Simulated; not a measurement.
# N4Li4H8, PBE: a self-consistent calculation at fixed positions

Program: an electronic-structure code (development build), plane waves with its own PAW datasets. The cell is strained, with displaced atoms. It was generated, and needn't be a real material.

## Input

Lengths are in Å, energies in eV and positions fractional. Keys for the starting density, mixing and convergence are left out.

```yaml
crystal:
  lattice:
    - [0.053161, 5.001742, -0.037588]
    - [4.935692, 0.053161, -0.021395]
    - [2.516119, 2.565561, -5.128543]
  atoms:
    - { symbol: "N", position: [0.655028, 0.653286, 0.229404] }
    - { symbol: "N", position: [0.334572, 0.871794, 0.778717] }
    - { symbol: "N", position: [0.13285, 0.125052, 0.230196] }
    - { symbol: "N", position: [0.88369, 0.370056, 0.775639] }
    - { symbol: Li, position: [0.499279, 0.998559, 0.000525] }
    - { symbol: Li, position: [0.993578, 0.494341, 0.008818] }
    - { symbol: H, position: [0.500166, 0.471546, 0.239269] }
    - { symbol: H, position: [0.51047, 0.745969, 0.772882] }
    - { symbol: H, position: [0.245261, 0.251145, 0.250457] }
    - { symbol: H, position: [0.713398, 0.489004, 0.768039] }
    - { symbol: H, position: [0.614986, 0.54715, 0.427385] }
    - { symbol: H, position: [0.466554, 0.044241, 0.570347] }
    - { symbol: H, position: [0.958531, 0.03084, 0.418385] }
    - { symbol: H, position: [0.959956, 0.369738, 0.59493] }
    - { symbol: Li, position: [0.01094, 0.007465, 0.997894] }
    - { symbol: Li, position: [0.230118, 0.741904, 0.503899] }
kpoints:
  mp_grid: { grid: [4, 4, 4], shift: [0.5, 0.0, 0.5] }
magnetization:
  spin_polarized: false
scf:
  occupations: { method: fermi_dirac }
  lower_state_search: "off"
hamiltonian:
  pseudopotentials: { kind: paw }
  xc: pbe
basis:
  ecutwfc: 420
```

## Result

- Free energy: -2488.7413 eV per cell, -155.5463 eV per atom (its zero depends on the PAW datasets)
- Energy extrapolated to zero smearing: -2488.7413 eV per cell
- Valence electrons: 40
- k-points at the start of the run: 32
- Spin: not polarised

Electrons near each atom are the smooth valence density's integral over a sphere (radii in Å: N 1.02, Li 1.40, H 0.66). The spheres may overlap, only waves up to 11 Å⁻¹ are summed, and the values aren't ionic charges.

| Atom | Electrons |
|---|---|
| N 1 | 5.09 |
| N 2 | 5.13 |
| N 3 | 5.37 |
| N 4 | 5.26 |
| Li 5 | 3.20 |
| Li 6 | 3.38 |
| H 7 | 0.77 |
| H 8 | 0.91 |
| H 9 | 1.17 |
| H 10 | 0.96 |
| H 11 | 0.91 |
| H 12 | 0.81 |
| H 13 | 0.95 |
| H 14 | 0.95 |
| Li 15 | 3.53 |
| Li 16 | 3.09 |

Long-wave Fourier components of the smooth valence density, as its integral over the cell times exp(-iG·r), in electrons:

| h k l | d, Å | Re | Im |
|---|---|---|---|
| 0 0 1 | 5.098 | 5.13 | -0.10 |
| 1 0 1 | 4.516 | 2.05 | 1.82 |
| 1 0 0 | 4.464 | 2.74 | -2.12 |
| 0 1 1 | 4.457 | 1.57 | -2.19 |
| 0 1 0 | 4.427 | 1.62 | 1.72 |
| 1 1 1 | 3.550 | -2.85 | -0.32 |
| 1 -1 0 | 3.476 | -2.73 | -1.05 |
| 1 1 2 | 2.937 | 1.25 | 15.7 |
| 1 1 0 | 2.891 | -0.46 | -15.4 |
| 1 -1 1 | 2.878 | -0.11 | -15.3 |
| 1 -1 -1 | 2.866 | -0.48 | 15.2 |
| 1 0 2 | 2.831 | 1.79 | -1.37 |
| 0 1 2 | 2.810 | 2.04 | 1.55 |
| 1 0 -1 | 2.792 | 1.61 | 1.05 |

This state isn't known to be the ground state.
